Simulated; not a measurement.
# Ge4Fe2, r2SCAN with spin-orbit coupling: a self-consistent calculation at fixed positions

Program: an electronic-structure code (development build), plane waves with its own PAW datasets. The cell is a known structure type with other elements put in, at an estimated volume. It was generated, and needn't be a real material.

## Input

Lengths are in Å, energies in eV and positions fractional. Keys for the starting density, mixing and convergence are left out.

```yaml
crystal:
  lattice:
    - [0.0, 0.0, 4.767676]
    - [2.925945, -2.925945, 2.383838]
    - [2.925945, 2.925945, -2.383838]
  atoms:
    - { symbol: Ge, position: [0.66, 0.5, 0.82] }
    - { symbol: Ge, position: [0.16, 0.18, 0.5] }
    - { symbol: Ge, position: [0.34, 0.5, 0.18] }
    - { symbol: Ge, position: [0.84, 0.82, 0.5] }
    - { symbol: Fe, position: [0.25, 0.0, 0.0] }
    - { symbol: Fe, position: [0.75, 0.0, 0.0] }
kpoints:
  mp_grid: { grid: [5, 4, 4], shift: [0.5, 0.5, 0.5] }
magnetization:
  noncollinear: true
  spin_orbit: true
scf:
  occupations: { method: fermi_dirac }
hamiltonian:
  pseudopotentials: { kind: paw_fr }
  xc: r2scan
basis:
  ecutwfc: 500
```

## Result

- Free energy: -26168.4050 eV per cell, -4361.4008 eV per atom (its zero depends on the PAW datasets)
- Energy extrapolated to zero smearing: -26168.3031 eV per cell
- Valence electrons: 88
- k-points at the start of the run: 26
- Spin: spinor wavefunctions, with every site's spin moment under 0.01 μB

Electrons near each atom are the smooth valence density's integral over a sphere (radii in Å: Ge 1.40, Fe 1.40). The spheres may overlap, only waves up to 11 Å⁻¹ are summed, and the values aren't ionic charges.

| Atom | Electrons |
|---|---|
| Ge 1 | 13.21 |
| Ge 2 | 13.21 |
| Ge 3 | 13.21 |
| Ge 4 | 13.21 |
| Fe 5 | 16.35 |
| Fe 6 | 16.35 |

Long-wave Fourier components of the smooth valence density, as its integral over the cell times exp(-iG·r), in electrons:

| h k l | d, Å | Re | Im |
|---|---|---|---|
| 0 0 1 | 4.138 | 13.7 | 0.00 |
| 0 1 0 | 4.138 | 13.7 | 0.00 |
| 0 1 1 | 2.926 | 6.54 | 0.00 |
| 0 1 -1 | 2.926 | 6.54 | 0.00 |
| 2 1 -1 | 2.384 | 13.7 | 0.00 |
| 1 0 1 | 2.294 | -24.8 | 0.00 |
| 1 0 -2 | 2.294 | 24.8 | 0.00 |
| 1 1 1 | 2.294 | 24.8 | 0.00 |
| 1 1 -2 | 2.294 | -24.8 | 0.00 |
| 1 2 0 | 2.294 | -24.8 | 0.00 |
| 1 2 -1 | 2.294 | 24.8 | 0.00 |
| 1 -1 0 | 2.294 | 24.8 | 0.00 |
| 1 -1 -1 | 2.294 | -24.8 | 0.00 |
| 0 0 2 | 2.069 | 22.7 | 0.00 |

A later search on this cell and these settings reached a state 118 meV per atom lower, so the state above isn't the ground state.
